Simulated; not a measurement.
# S8PbW6, PBE: a self-consistent calculation at fixed positions

Program: an electronic-structure code (development build), plane waves with its own PAW datasets. The cell is a known structure type with other elements put in, then strained and with its atoms displaced. It was generated, and needn't be a real material.

## Input

Lengths are in Å, energies in eV and positions fractional. Keys for the starting density, mixing and convergence are left out.

```yaml
crystal:
  lattice:
    - [4.659143, 2.753188, 3.923211]
    - [-4.694975, 2.678364, 4.018509]
    - [-0.082716, -5.369783, 3.92785]
  atoms:
    - { symbol: S, position: [0.223363, 0.246878, 0.237605] }
    - { symbol: S, position: [0.761803, 0.749315, 0.753299] }
    - { symbol: S, position: [0.406078, 0.131379, 0.746112] }
    - { symbol: S, position: [0.750423, 0.384217, 0.100015] }
    - { symbol: S, position: [0.14104, 0.736226, 0.360208] }
    - { symbol: S, position: [0.622133, 0.871897, 0.275892] }
    - { symbol: S, position: [0.271866, 0.606708, 0.879661] }
    - { symbol: S, position: [0.878479, 0.24807, 0.635164] }
    - { symbol: Pb, position: [0.985483, 0.992943, 0.005041] }
    - { symbol: W, position: [0.243312, 0.429803, 0.566315] }
    - { symbol: W, position: [0.561221, 0.254669, 0.415487] }
    - { symbol: W, position: [0.413588, 0.561431, 0.228546] }
    - { symbol: W, position: [0.785793, 0.571046, 0.447895] }
    - { symbol: W, position: [0.457217, 0.774283, 0.600581] }
    - { symbol: W, position: [0.573079, 0.442015, 0.780917] }
kpoints:
  mp_grid: { grid: [3, 3, 3], shift: [0.0, 0.0, 0.5] }
magnetization:
  spin_polarized: false
scf:
  occupations: { method: fermi_dirac }
  lower_state_search: "off"
hamiltonian:
  pseudopotentials: { kind: paw }
  xc: pbe
basis:
  ecutwfc: 420
```

## Result

- Free energy: -81437.6323 eV per cell, -5429.1755 eV per atom (its zero depends on the PAW datasets)
- Energy extrapolated to zero smearing: -81437.4957 eV per cell
- Valence electrons: 146
- k-points at the start of the run: 14
- Spin: not polarised

Electrons near each atom are the smooth valence density's integral over a sphere (radii in Å: S 1.32, Pb 1.40, W 1.40). The spheres may overlap, only waves up to 11 Å⁻¹ are summed, and the values aren't ionic charges.

| Atom | Electrons |
|---|---|
| S 1 | 5.40 |
| S 2 | 5.66 |
| S 3 | 5.50 |
| S 4 | 5.42 |
| S 5 | 5.53 |
| S 6 | 5.44 |
| S 7 | 5.63 |
| S 8 | 5.40 |
| Pb 9 | 11.80 |
| W 10 | 12.70 |
| W 11 | 12.66 |
| W 12 | 12.72 |
| W 13 | 12.57 |
| W 14 | 12.71 |
| W 15 | 12.87 |

Long-wave Fourier components of the smooth valence density, as its integral over the cell times exp(-iG·r), in electrons:

| h k l | d, Å | Re | Im |
|---|---|---|---|
| 0 1 0 | 6.727 | -32.2 | 0.34 |
| 1 0 0 | 6.682 | -29.5 | 1.61 |
| 0 0 1 | 6.648 | -26.1 | 2.00 |
| 0 1 1 | 4.826 | 18.8 | -0.48 |
| 1 1 0 | 4.808 | 20.5 | 2.35 |
| 1 0 1 | 4.723 | 16.5 | -3.64 |
| 1 0 -1 | 4.703 | 19.2 | 3.15 |
| 1 -1 0 | 4.676 | 18.8 | 1.89 |
| 0 1 -1 | 4.637 | 18.5 | 0.09 |
| 1 1 1 | 3.956 | 23.3 | -0.74 |
| 1 -1 -1 | 3.870 | 13.0 | 0.01 |
| 1 1 -1 | 3.839 | 12.7 | 1.53 |
| 1 -1 1 | 3.781 | 10.7 | 1.38 |
| 0 2 0 | 3.364 | 3.03 | 2.70 |

This state isn't known to be the ground state.
